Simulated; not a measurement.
# Sc4Pt6Si4, r2SCAN: a self-consistent calculation at fixed positions

Program: an electronic-structure code (development build), plane waves with its own PAW datasets. The cell is strained, with displaced atoms. It was generated, and needn't be a real material.

## Input

Lengths are in Å, energies in eV and positions fractional. Keys for the starting density, mixing and convergence are left out.

```yaml
crystal:
  lattice:
    - [6.271603, 0.053234, -0.034574]
    - [0.072784, 8.514747, -0.024434]
    - [-0.02196, -0.011351, 3.914104]
  atoms:
    - { symbol: Sc, position: [0.393231, 0.172146, 0.998056] }
    - { symbol: Sc, position: [0.606238, 0.829595, 0.99666] }
    - { symbol: Sc, position: [0.890807, 0.329654, 0.989599] }
    - { symbol: Sc, position: [0.111201, 0.664614, 0.991883] }
    - { symbol: Pt, position: [0.189738, 0.412189, 0.499352] }
    - { symbol: Pt, position: [0.808952, 0.586559, 0.495271] }
    - { symbol: Pt, position: [0.680611, 0.087056, 0.509575] }
    - { symbol: Pt, position: [0.311497, 0.914473, 0.498779] }
    - { symbol: Pt, position: [0.002748, 0.001139, 0.009583] }
    - { symbol: Pt, position: [0.496909, 0.498599, 0.00051] }
    - { symbol: Si, position: [0.073396, 0.157816, 0.511141] }
    - { symbol: Si, position: [0.929981, 0.850292, 0.504655] }
    - { symbol: Si, position: [0.568417, 0.348457, 0.495496] }
    - { symbol: Si, position: [0.425615, 0.653777, 0.498713] }
kpoints:
  mp_grid: { grid: [3, 2, 5], shift: [0.5, 0.5, 0.5] }
magnetization:
  spin_polarized: false
scf:
  occupations: { method: methfessel_paxton, width: 0.0209 }
  lower_state_search: "off"
hamiltonian:
  pseudopotentials: { kind: paw }
  xc: r2scan
basis:
  ecutwfc: 500
```

## Result

- Free energy: -86356.3667 eV per cell, -6168.3119 eV per atom (its zero depends on the PAW datasets)
- Energy extrapolated to zero smearing: -86356.3669 eV per cell
- Valence electrons: 168
- k-points at the start of the run: 15
- Spin: not polarised

Electrons near each atom are the smooth valence density's integral over a sphere (radii in Å: Sc 1.40, Pt 1.40, Si 1.40). The spheres may overlap, only waves up to 11 Å⁻¹ are summed, and the values aren't ionic charges.

| Atom | Electrons |
|---|---|
| Sc 1 | 9.75 |
| Sc 2 | 9.70 |
| Sc 3 | 9.73 |
| Sc 4 | 9.72 |
| Pt 5 | 17.40 |
| Pt 6 | 17.32 |
| Pt 7 | 17.35 |
| Pt 8 | 17.37 |
| Pt 9 | 17.49 |
| Pt 10 | 17.55 |
| Si 11 | 4.19 |
| Si 12 | 4.16 |
| Si 13 | 4.29 |
| Si 14 | 4.24 |

Long-wave Fourier components of the smooth valence density, as its integral over the cell times exp(-iG·r), in electrons:

| h k l | d, Å | Re | Im |
|---|---|---|---|
| 0 1 0 | 8.514 | -0.36 | -0.83 |
| 1 0 0 | 6.271 | -1.37 | -1.12 |
| 1 1 0 | 5.090 | 2.09 | 0.06 |
| 1 -1 0 | 5.008 | 2.49 | -0.21 |
| 0 2 0 | 4.257 | 33.3 | -0.09 |
| 0 0 1 | 3.914 | -3.44 | 0.69 |
| 0 1 -1 | 3.564 | -1.03 | -0.20 |
| 1 2 0 | 3.550 | 22.9 | -0.56 |
| 0 1 1 | 3.549 | 0.33 | -0.13 |
| 1 -2 0 | 3.494 | -22.6 | -0.67 |
| 1 0 -1 | 3.337 | 1.10 | 0.24 |
| 1 0 1 | 3.304 | 0.05 | -0.72 |
| 2 0 0 | 3.135 | -0.75 | -0.84 |
| 1 1 -1 | 3.121 | 26.3 | 0.66 |

This state isn't known to be the ground state.
